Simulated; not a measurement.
# Ni2Te2, RPBE: a self-consistent calculation at fixed positions

Program: an electronic-structure code (development build), plane waves with its own PAW datasets. The cell is a known structure type with other elements put in, at an estimated volume. It was generated, and needn't be a real material.

## Input

Lengths are in Å, energies in eV and positions fractional. Keys for the starting density, mixing and convergence are left out.

```yaml
crystal:
  lattice:
    - [1.957179, 3.389928, 0.0]
    - [-1.957179, 3.389928, 0.0]
    - [0.0, 0.0, 5.399114]
  atoms:
    - { symbol: Ni, position: [0.0, 0.0, 0.0] }
    - { symbol: Ni, position: [0.0, 0.0, 0.5] }
    - { symbol: Te, position: [0.33333, 0.33334, 0.25] }
    - { symbol: Te, position: [0.66666, 0.66667, 0.75] }
kpoints:
  mp_grid: { grid: [5, 5, 4], shift: [0.0, 0.0, 0.0] }
magnetization:
  spin_polarized: false
scf:
  occupations: { method: cold, width: 0.0269 }
  lower_state_search: "off"
hamiltonian:
  pseudopotentials: { kind: paw }
  xc: rpbe
basis:
  ecutwfc: 420
```

## Result

- Free energy: -25667.5871 eV per cell, -6416.8968 eV per atom (its zero depends on the PAW datasets)
- Energy extrapolated to zero smearing: -25667.5869 eV per cell
- Valence electrons: 68
- k-points at the start of the run: 15
- Spin: not polarised

Electrons near each atom are the smooth valence density's integral over a sphere (radii in Å: Ni 1.38, Te 1.40). The spheres may overlap, only waves up to 11 Å⁻¹ are summed, and the values aren't ionic charges.

| Atom | Electrons |
|---|---|
| Ni 1 | 17.83 |
| Ni 2 | 17.83 |
| Te 3 | 14.21 |
| Te 4 | 14.21 |

Long-wave Fourier components of the smooth valence density, as its integral over the cell times exp(-iG·r), in electrons:

| h k l | d, Å | Re | Im |
|---|---|---|---|
| 0 1 0 | 3.390 | 18.5 | 0.00 |
| 1 0 0 | 3.390 | 18.5 | 0.00 |
| 1 1 0 | 3.390 | 18.5 | 0.00 |
| 0 1 1 | 2.871 | -15.6 | 0.00 |
| 0 1 -1 | 2.871 | 15.6 | 0.00 |
| 1 1 1 | 2.871 | 15.6 | 0.00 |
| 1 1 -1 | 2.871 | -15.6 | 0.00 |
| 1 0 1 | 2.871 | -15.6 | 0.00 |
| 1 0 -1 | 2.871 | 15.6 | 0.00 |
| 0 0 2 | 2.700 | 8.89 | 0.00 |
| 0 1 2 | 2.112 | 28.3 | 0.00 |
| 0 1 -2 | 2.112 | 28.3 | 0.00 |
| 1 0 2 | 2.112 | 28.3 | 0.00 |
| 1 0 -2 | 2.112 | 28.3 | 0.00 |

This state isn't known to be the ground state.
